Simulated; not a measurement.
# Ga4Ni2Y2, a composed functional: a self-consistent calculation at fixed positions

Program: an electronic-structure code (development build), plane waves with its own PAW datasets. The cell is strained, with displaced atoms. It was generated, and needn't be a real material.

## Input

Lengths are in Å, energies in eV and positions fractional. Keys for the starting density, mixing and convergence are left out.

```yaml
crystal:
  lattice:
    - [4.060424, 0.009866, 0.043621]
    - [2.018211, -4.795165, -0.021318]
    - [-0.069903, -0.056818, -6.514555]
  atoms:
    - { symbol: Ga, position: [0.360919, 0.277158, 0.959343] }
    - { symbol: Ga, position: [0.620283, 0.726855, 0.432662] }
    - { symbol: Ga, position: [0.622138, 0.723633, 0.082065] }
    - { symbol: Ga, position: [0.326358, 0.266316, 0.567901] }
    - { symbol: Ni, position: [0.79794, 0.410607, 0.749443] }
    - { symbol: Ni, position: [0.226303, 0.585297, 0.252505] }
    - { symbol: "Y", position: [0.030402, 0.836222, 0.759517] }
    - { symbol: "Y", position: [0.913818, 0.159042, 0.251232] }
kpoints:
  mp_grid: { grid: [3, 3, 2], shift: [0, 0, 0] }
magnetization:
  spin_polarized: false
scf:
  occupations: { method: fermi_dirac, width: 0.0686 }
hamiltonian:
  pseudopotentials: { kind: paw }
  xc: { exchange: pbesol, correlation: pbesol, exx: { coeff: 0.447 } }
basis:
  ecutwfc: 420
```

## Result

The hybrid ran on the mesh above. Its free energy and density were then corrected to a 5×4×3 mesh, by adding the change that a PBEsol run showed between the two meshes.

- Free energy: -34354.8396 eV per cell, -4294.3550 eV per atom (its zero depends on the PAW datasets)
- Valence electrons: 110
- k-points at the start of the run: 10
- Spin: not polarised

Electrons near each atom are the smooth valence density's integral over a sphere (radii in Å: Ga 1.40, Ni 1.38, Y 1.40). The spheres may overlap, only waves up to 11 Å⁻¹ are summed, and the values aren't ionic charges.

| Atom | Electrons |
|---|---|
| Ga 1 | 12.36 |
| Ga 2 | 12.44 |
| Ga 3 | 12.45 |
| Ga 4 | 12.33 |
| Ni 5 | 18.04 |
| Ni 6 | 18.19 |
| Y 7 | 8.92 |
| Y 8 | 8.96 |

Long-wave Fourier components of the smooth valence density, as its integral over the cell times exp(-iG·r), in electrons:

| h k l | d, Å | Re | Im |
|---|---|---|---|
| 0 0 1 | 6.513 | 0.33 | -2.85 |
| 0 1 0 | 4.800 | -25.6 | -0.29 |
| 0 1 1 | 3.897 | 20.0 | -0.06 |
| 0 1 -1 | 3.832 | -20.8 | -1.24 |
| 1 0 0 | 3.745 | -7.19 | -1.13 |
| 1 1 0 | 3.733 | -6.81 | -2.00 |
| 1 0 -1 | 3.285 | 11.2 | -5.23 |
| 1 1 -1 | 3.257 | -7.63 | 5.69 |
| 0 0 2 | 3.256 | -14.2 | -2.45 |
| 1 1 1 | 3.221 | 10.9 | -0.33 |
| 1 0 1 | 3.210 | -13.8 | 6.18 |
| 0 1 2 | 2.717 | 12.0 | -2.48 |
| 0 1 -2 | 2.673 | 16.0 | -3.03 |
| 1 -1 0 | 2.519 | 11.9 | 4.68 |

This state isn't known to be the ground state.
